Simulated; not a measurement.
# MoCl6K2, r2SCAN: a self-consistent calculation at fixed positions

Program: an electronic-structure code (development build), plane waves with its own PAW datasets. The cell is a slab in vacuum. It was generated, and needn't be a real material.

## Input

Lengths are in Å, energies in eV and positions fractional. Keys for the starting density, mixing and convergence are left out.

```yaml
crystal:
  lattice:
    - [6.84392, 0.0, 0.0]
    - [3.428428, 5.953979, 0.0]
    - [0.0, 0.0, 19.85514271]
  atoms:
    - { symbol: Mo, position: [0.194377, 0.135083, 0.49658446] }
    - { symbol: Cl, position: [0.010164, 0.458573, 0.56638739] }
    - { symbol: Cl, position: [0.466308, 0.044531, 0.56846258] }
    - { symbol: Cl, position: [0.28137, 0.855658, 0.43344128] }
    - { symbol: Cl, position: [0.861448, 0.336805, 0.43251222] }
    - { symbol: Cl, position: [0.302409, 0.329782, 0.44571859] }
    - { symbol: Cl, position: [0.01757, 0.000361, 0.56351289] }
    - { symbol: K, position: [0.465709, 0.488008, 0.57189933] }
    - { symbol: K, position: [0.777876, 0.846647, 0.42810068] }
kpoints:
  mp_grid: { grid: [3, 3, 1], shift: [0.5, 0.0, 0.0] }
magnetization:
  spin_polarized: false
scf:
  occupations: { method: fermi_dirac }
  lower_state_search: "off"
hamiltonian:
  pseudopotentials: { kind: paw }
  xc: r2scan
efield:
  axis: 3
  dipole_correction: true
basis:
  ecutwfc: 500
```

## Result

- Free energy: -14565.2658 eV per cell, -1618.3629 eV per atom (its zero depends on the PAW datasets)
- Energy extrapolated to zero smearing: -14565.1095 eV per cell
- Valence electrons: 74
- k-points at the start of the run: 5
- Spin: not polarised

Electrons near each atom are the smooth valence density's integral over a sphere (radii in Å: Mo 1.40, Cl 1.28, K 1.40). The spheres may overlap, only waves up to 11 Å⁻¹ are summed, and the values aren't ionic charges.

| Atom | Electrons |
|---|---|
| Mo 1 | 13.46 |
| Cl 2 | 6.31 |
| Cl 3 | 6.40 |
| Cl 4 | 6.43 |
| Cl 5 | 6.30 |
| Cl 6 | 6.50 |
| Cl 7 | 6.33 |
| K 8 | 7.80 |
| K 9 | 7.79 |

Long-wave Fourier components of the smooth valence density, as its integral over the cell times exp(-iG·r), in electrons:

| h k l | d, Å | Re | Im |
|---|---|---|---|
| 0 0 1 | 19.855 | -67.7 | 0.15 |
| 0 0 2 | 9.928 | 50.7 | -0.12 |
| 0 0 3 | 6.618 | -28.1 | -0.20 |
| 0 1 0 | 5.954 | 8.09 | -12.2 |
| 1 1 0 | 5.936 | -7.85 | -10.2 |
| 1 0 0 | 5.931 | 5.06 | -14.4 |
| 0 1 1 | 5.703 | -5.98 | 9.90 |
| 0 1 -1 | 5.703 | -9.84 | 13.8 |
| 1 1 1 | 5.688 | 6.55 | 11.7 |
| 1 1 -1 | 5.688 | 8.63 | 8.17 |
| 1 0 1 | 5.683 | -2.81 | 12.2 |
| 1 0 -1 | 5.683 | -7.06 | 15.9 |
| 0 1 2 | 5.106 | 4.16 | -7.56 |
| 0 1 -2 | 5.106 | 10.7 | -14.4 |

This state isn't known to be the ground state.
